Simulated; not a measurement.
# Pb2Pd2O4, PBE: a self-consistent calculation at fixed positions

Program: an electronic-structure code (development build), plane waves with its own PAW datasets. The cell is strained, with displaced atoms. It was generated, and needn't be a real material.

## Input

Lengths are in Å, energies in eV and positions fractional. Keys for the starting density, mixing and convergence are left out.

```yaml
crystal:
  lattice:
    - [0.05792, 0.080596, 4.644687]
    - [4.705759, -2.627004, 2.333892]
    - [4.661874, 2.651309, -2.216311]
  atoms:
    - { symbol: Pb, position: [0.01811, 0.749094, 0.245811] }
    - { symbol: Pb, position: [0.984795, 0.248408, 0.750249] }
    - { symbol: Pd, position: [0.499315, 0.998737, 0.499138] }
    - { symbol: Pd, position: [0.513356, 0.497334, 0.006342] }
    - { symbol: O, position: [0.997045, 0.362795, 0.346247] }
    - { symbol: O, position: [0.503573, 0.140078, 0.151502] }
    - { symbol: O, position: [0.990824, 0.656086, 0.633294] }
    - { symbol: O, position: [0.499677, 0.854629, 0.855083] }
kpoints:
  mp_grid: { grid: [5, 4, 4], shift: [0.5, 0.5, 0.5] }
magnetization:
  spin_polarized: false
scf:
  occupations: { method: fermi_dirac }
  lower_state_search: "off"
hamiltonian:
  pseudopotentials: { kind: paw }
  xc: pbe
basis:
  ecutwfc: 420
```

## Result

- Free energy: -40024.1800 eV per cell, -5003.0225 eV per atom (its zero depends on the PAW datasets)
- Energy extrapolated to zero smearing: -40024.1677 eV per cell
- Valence electrons: 88
- k-points at the start of the run: 40
- Spin: not polarised

Electrons near each atom are the smooth valence density's integral over a sphere (radii in Å: Pb 1.40, Pd 1.40, O 0.95). The spheres may overlap, only waves up to 11 Å⁻¹ are summed, and the values aren't ionic charges.

| Atom | Electrons |
|---|---|
| Pb 1 | 12.10 |
| Pb 2 | 12.05 |
| Pd 3 | 17.69 |
| Pd 4 | 17.53 |
| O 5 | 5.69 |
| O 6 | 5.69 |
| O 7 | 5.66 |
| O 8 | 5.70 |

Long-wave Fourier components of the smooth valence density, as the integral over the cell of the density times exp(-iG·r), in electrons:

| h k l | d, Å | Re | Im |
|---|---|---|---|
| 0 1 1 | 4.683 | -14.1 | 0.55 |
| 0 0 1 | 4.659 | 0.07 | -1.23 |
| 0 1 0 | 4.641 | 0.26 | 0.38 |
| 1 1 0 | 4.200 | -10.5 | -1.02 |
| 1 0 -1 | 4.118 | -9.96 | 0.63 |
| 1 0 0 | 3.570 | -8.62 | 1.34 |
| 1 1 -1 | 3.449 | 8.62 | -1.09 |
| 1 1 1 | 2.870 | 36.8 | -0.96 |
| 1 -1 -1 | 2.809 | 35.5 | -1.24 |
| 1 2 0 | 2.798 | -35.8 | 0.48 |
| 1 0 -2 | 2.756 | -34.8 | 0.84 |
| 0 1 2 | 2.703 | 0.28 | 1.57 |
| 0 2 1 | 2.692 | -0.06 | -0.78 |
| 0 1 -1 | 2.678 | -18.0 | -1.27 |

This state isn't known to be the ground state.
